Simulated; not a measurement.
# Ni8Li4Sn4, PBE: a self-consistent calculation at fixed positions

Program: an electronic-structure code (development build), plane waves with its own PAW datasets. The cell is strained, with displaced atoms. It was generated, and needn't be a real material.

## Input

Lengths are in Å, energies in eV and positions fractional. Keys for the starting density, mixing and convergence are left out.

```yaml
crystal:
  lattice:
    - [-2.922814, 0.031699, 2.926098]
    - [2.948673, -5.79224, 2.888559]
    - [2.826099, 5.733064, 2.892781]
  atoms:
    - { symbol: Ni, position: [0.009865, 0.153254, 0.414027] }
    - { symbol: Ni, position: [0.0126, 0.635858, 0.868303] }
    - { symbol: Ni, position: [0.453065, 0.149364, 0.867913] }
    - { symbol: Ni, position: [0.516388, 0.637458, 0.395797] }
    - { symbol: Ni, position: [0.980338, 0.354692, 0.104765] }
    - { symbol: Ni, position: [0.02793, 0.878519, 0.648916] }
    - { symbol: Ni, position: [0.511407, 0.367305, 0.622069] }
    - { symbol: Ni, position: [0.496209, 0.877615, 0.15195] }
    - { symbol: Li, position: [0.98313, 0.235457, 0.756855] }
    - { symbol: Li, position: [0.998357, 0.736263, 0.282305] }
    - { symbol: Li, position: [0.477041, 0.221296, 0.244815] }
    - { symbol: Li, position: [0.524116, 0.76936, 0.773062] }
    - { symbol: Sn, position: [0.986214, 0.985558, 0.999635] }
    - { symbol: Sn, position: [0.012957, 0.516401, 0.534776] }
    - { symbol: Sn, position: [0.466184, 0.003977, 0.503214] }
    - { symbol: Sn, position: [0.515173, 0.500601, 0.01276] }
kpoints:
  mp_grid: { grid: [4, 3, 3], shift: [0.5, 0.0, 0.0] }
magnetization:
  spin_polarized: false
scf:
  occupations: { method: fermi_dirac }
  lower_state_search: "off"
hamiltonian:
  pseudopotentials: { kind: paw }
  xc: pbe
basis:
  ecutwfc: 420
```

## Result

- Free energy: -71634.6079 eV per cell, -4477.1630 eV per atom (its zero depends on the PAW datasets)
- Energy extrapolated to zero smearing: -71634.4818 eV per cell
- Valence electrons: 212
- k-points at the start of the run: 18
- Spin: not polarised

Electrons near each atom are the smooth valence density's integral over a sphere (radii in Å: Ni 1.38, Li 1.40, Sn 1.40). The spheres may overlap, only waves up to 11 Å⁻¹ are summed, and the values aren't ionic charges.

| Atom | Electrons |
|---|---|
| Ni 1 | 17.90 |
| Ni 2 | 18.09 |
| Ni 3 | 17.97 |
| Ni 4 | 17.83 |
| Ni 5 | 17.81 |
| Ni 6 | 18.07 |
| Ni 7 | 17.92 |
| Ni 8 | 17.92 |
| Li 9 | 3.65 |
| Li 10 | 3.36 |
| Li 11 | 3.39 |
| Li 12 | 3.47 |
| Sn 13 | 12.77 |
| Sn 14 | 12.87 |
| Sn 15 | 12.88 |
| Sn 16 | 12.73 |

Long-wave Fourier components of the smooth valence density, as its integral over the cell times exp(-iG·r), in electrons:

| h k l | d, Å | Re | Im |
|---|---|---|---|
| 0 1 0 | 6.711 | 1.05 | -2.24 |
| 0 0 1 | 6.620 | -3.82 | 9.13 |
| 0 1 -1 | 5.762 | -2.57 | 1.05 |
| 1 0 0 | 4.135 | 0.61 | -6.00 |
| 0 1 1 | 4.085 | 0.96 | -2.20 |
| 1 -1 0 | 3.533 | 1.02 | -8.78 |
| 1 0 1 | 3.523 | 9.89 | 11.3 |
| 1 1 0 | 3.508 | -0.39 | -8.15 |
| 0 2 -1 | 3.496 | -2.99 | 6.51 |
| 1 0 -1 | 3.492 | -2.23 | -6.61 |
| 0 1 -2 | 3.457 | -4.23 | -11.3 |
| 1 -1 1 | 3.385 | 36.4 | 0.68 |
| 0 2 0 | 3.356 | 9.96 | -0.36 |
| 1 1 -1 | 3.335 | 32.3 | 2.11 |

This state isn't known to be the ground state.
